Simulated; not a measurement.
# Ta2Se4Sn2, PBE with spin-orbit coupling: a self-consistent calculation at fixed positions

Program: an electronic-structure code (development build), plane waves with its own PAW datasets. The cell is a known structure type with other elements put in, at an estimated volume. It was generated, and needn't be a real material.

## Input

Lengths are in Å, energies in eV and positions fractional. Keys for the starting density, mixing and convergence are left out.

```yaml
crystal:
  lattice:
    - [1.713154, 2.967268, 0.0]
    - [-1.713154, 2.967268, 0.0]
    - [0.0, 0.0, 18.076941]
  atoms:
    - { symbol: Ta, position: [0.3333, 0.3334, 0.25] }
    - { symbol: Ta, position: [0.6666, 0.6667, 0.75] }
    - { symbol: Se, position: [0.0, 0.0, 0.16] }
    - { symbol: Se, position: [0.0, 0.0, 0.66] }
    - { symbol: Se, position: [0.0, 0.0, 0.34] }
    - { symbol: Se, position: [0.0, 0.0, 0.84] }
    - { symbol: Sn, position: [0.0, 0.0, 0.0] }
    - { symbol: Sn, position: [0.0, 0.0, 0.5] }
kpoints:
  mp_grid: { grid: [6, 6, 1], shift: [0.0, 0.0, 0.5] }
magnetization:
  noncollinear: true
  spin_orbit: true
scf:
  occupations: { method: fermi_dirac, width: 0.0369 }
hamiltonian:
  pseudopotentials: { kind: paw_fr }
  xc: pbe
basis:
  ecutwfc: 420
```

## Result

- Free energy: -53844.2287 eV per cell, -6730.5286 eV per atom (its zero depends on the PAW datasets)
- Energy extrapolated to zero smearing: -53844.2094 eV per cell
- Valence electrons: 118
- k-points at the start of the run: 13
- Spin: spinor wavefunctions, with every site's spin moment under 0.01 μB

Electrons near each atom are the smooth valence density's integral over a sphere (radii in Å: Ta 1.40, Se 1.40, Sn 1.40). The spheres may overlap, only waves up to 11 Å⁻¹ are summed, and the values aren't ionic charges.

| Atom | Electrons |
|---|---|
| Ta 1 | 11.39 |
| Ta 2 | 11.39 |
| Se 3 | 15.25 |
| Se 4 | 15.25 |
| Se 5 | 15.25 |
| Se 6 | 15.25 |
| Sn 7 | 12.05 |
| Sn 8 | 12.05 |

Long-wave Fourier components of the smooth valence density, as the integral over the cell of the density times exp(-iG·r), in electrons:

| h k l | d, Å | Re | Im |
|---|---|---|---|
| 0 0 2 | 9.039 | -23.8 | 0.00 |
| 0 0 4 | 4.519 | 6.16 | 0.00 |
| 0 0 6 | 3.013 | 45.7 | 0.00 |
| 0 1 0 | 2.967 | 52.8 | 0.00 |
| 1 0 0 | 2.967 | 52.8 | 0.00 |
| 1 1 0 | 2.967 | 52.8 | 0.00 |
| 0 1 1 | 2.928 | -11.0 | 0.00 |
| 0 1 -1 | 2.928 | 11.0 | 0.00 |
| 1 0 1 | 2.928 | -11.0 | 0.00 |
| 1 0 -1 | 2.928 | 11.0 | 0.00 |
| 1 1 1 | 2.928 | 11.0 | 0.00 |
| 1 1 -1 | 2.928 | -11.0 | 0.00 |
| 0 1 2 | 2.819 | 3.60 | 0.00 |
| 0 1 -2 | 2.819 | 3.60 | 0.00 |

This state isn't known to be the ground state.
